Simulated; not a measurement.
# Ge2BLi3, a composed functional: a self-consistent calculation at fixed positions

Program: an electronic-structure code (development build), plane waves with its own PAW datasets. The cell is a crystal's, with a point defect. It was generated, and needn't be a real material.

## Input

Lengths are in Å, energies in eV and positions fractional. Keys for the starting density, mixing and convergence are left out.

```yaml
crystal:
  lattice:
    - [4.514385, 0.050749, -0.036636]
    - [-2.213243, 3.916657, 0.040247]
    - [-2.292701, 1.323304, 6.223974]
  atoms:
    - { symbol: Ge, position: [0.384198, 0.561721, 0.23261] }
    - { symbol: Ge, position: [0.310805, 0.728191, 0.79409] }
    - { symbol: B, position: [0.121911, 0.804403, 0.399148] }
    - { symbol: Li, position: [0.882491, 0.143876, 0.489327] }
    - { symbol: Li, position: [0.725325, 0.273951, 0.107693] }
    - { symbol: Li, position: [0.054159, 0.091518, 0.981294] }
kpoints:
  mp_grid: { grid: [5, 5, 3], shift: [0.5, 0.0, 0.5] }
magnetization:
  spin_polarized: false
scf:
  occupations: { method: gaussian, width: 0.0515 }
  lower_state_search: "off"
hamiltonian:
  pseudopotentials: { kind: paw }
  xc: { exchange: { rpw86: 0.49, pbe: 0.51 }, correlation: pbesol }
basis:
  ecutwfc: 420
```

## Result

- Free energy: -9405.7451 eV per cell, -1567.6242 eV per atom (its zero depends on the PAW datasets)
- Energy extrapolated to zero smearing: -9405.7438 eV per cell
- Valence electrons: 40
- k-points at the start of the run: 38
- Spin: not polarised

Electrons near each atom are the smooth valence density's integral over a sphere (radii in Å: Ge 1.40, B 1.15, Li 1.40). The spheres may overlap, only waves up to 11 Å⁻¹ are summed, and the values aren't ionic charges.

| Atom | Electrons |
|---|---|
| Ge 1 | 12.72 |
| Ge 2 | 12.69 |
| B 3 | 2.22 |
| Li 4 | 2.54 |
| Li 5 | 2.68 |
| Li 6 | 2.72 |

Long-wave Fourier components of the smooth valence density, as its integral over the cell times exp(-iG·r), in electrons:

| h k l | d, Å | Re | Im |
|---|---|---|---|
| 0 0 1 | 6.197 | 4.80 | -3.26 |
| 1 0 0 | 3.862 | -7.71 | -16.0 |
| 0 1 0 | 3.846 | -8.31 | 11.8 |
| 1 -1 -1 | 3.812 | -4.11 | 13.8 |
| 1 0 -1 | 3.651 | -5.99 | -6.63 |
| 0 1 1 | 3.643 | -8.15 | 9.29 |
| 1 -1 0 | 3.555 | -5.27 | 15.0 |
| 0 0 2 | 3.099 | -13.6 | 3.25 |
| 1 -1 -2 | 3.007 | 4.42 | -7.05 |
| 1 0 1 | 2.999 | 0.53 | 0.46 |
| 0 1 -1 | 2.989 | 4.44 | -6.50 |
| 1 0 -2 | 2.721 | 7.10 | 12.5 |
| 0 1 2 | 2.720 | 5.58 | -11.0 |
| 1 -1 1 | 2.658 | 2.11 | -8.70 |

This state isn't known to be the ground state.
